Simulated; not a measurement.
# Bi4Se4, r2SCAN: a self-consistent calculation at fixed positions

Program: an electronic-structure code (development build), plane waves with its own PAW datasets. The cell is a known structure type with other elements put in, at an estimated volume. It was generated, and needn't be a real material.

## Input

Lengths are in Å, energies in eV and positions fractional. Keys for the starting density, mixing and convergence are left out.

```yaml
crystal:
  lattice:
    - [-4.058731, 4.058731, 3.527857]
    - [4.058731, -4.058731, 3.527857]
    - [4.058731, 4.058731, -3.527857]
  atoms:
    - { symbol: Bi, position: [0.25, 0.25, 0.0] }
    - { symbol: Bi, position: [0.75, 0.75, 0.0] }
    - { symbol: Bi, position: [0.75, 0.25, 0.5] }
    - { symbol: Bi, position: [0.25, 0.75, 0.5] }
    - { symbol: Se, position: [0.6784, 0.1784, 0.8568] }
    - { symbol: Se, position: [0.1784, 0.3216, 0.5] }
    - { symbol: Se, position: [0.3216, 0.8216, 0.1432] }
    - { symbol: Se, position: [0.8216, 0.6784, 0.5] }
kpoints:
  mp_grid: { grid: [4, 4, 3], shift: [0.0, 0.0, 0.5] }
magnetization:
  spin_polarized: false
scf:
  occupations: { method: gaussian, width: 0.0121 }
  lower_state_search: "off"
hamiltonian:
  pseudopotentials: { kind: paw }
  xc: r2scan
basis:
  ecutwfc: 500
```

## Result

- Free energy: -71555.5628 eV per cell, -8944.4453 eV per atom (its zero depends on the PAW datasets)
- Energy extrapolated to zero smearing: -71555.5625 eV per cell
- Valence electrons: 124
- k-points at the start of the run: 17
- Spin: not polarised

Electrons near each atom are the smooth valence density's integral over a sphere (radii in Å: Bi 1.40, Se 1.40). The spheres may overlap, only waves up to 11 Å⁻¹ are summed, and the values aren't ionic charges.

| Atom | Electrons |
|---|---|
| Bi 1 | 12.61 |
| Bi 2 | 12.61 |
| Bi 3 | 12.83 |
| Bi 4 | 12.83 |
| Se 5 | 14.98 |
| Se 6 | 14.98 |
| Se 7 | 14.98 |
| Se 8 | 14.98 |

Long-wave Fourier components of the smooth valence density, as the integral over the cell of the density times exp(-iG·r), in electrons:

| h k l | d, Å | Re | Im |
|---|---|---|---|
| 0 0 1 | 5.740 | -10.6 | 0.00 |
| 1 -1 0 | 5.740 | -10.6 | 0.00 |
| 1 -1 1 | 4.059 | 8.94 | 0.00 |
| 1 -1 -1 | 4.059 | 8.94 | 0.00 |
| 1 1 -1 | 3.528 | 11.5 | 0.00 |
| 0 1 1 | 3.228 | 32.2 | 0.00 |
| 0 1 -2 | 3.228 | -32.2 | 0.00 |
| 1 0 1 | 3.228 | -32.2 | 0.00 |
| 1 0 -2 | 3.228 | 32.2 | 0.00 |
| 1 -2 0 | 3.228 | -32.2 | 0.00 |
| 1 -2 1 | 3.228 | 32.2 | 0.00 |
| 2 -1 0 | 3.228 | 32.2 | 0.00 |
| 2 -1 -1 | 3.228 | -32.2 | 0.00 |
| 0 2 -1 | 3.006 | -8.13 | 0.00 |

This state isn't known to be the ground state.
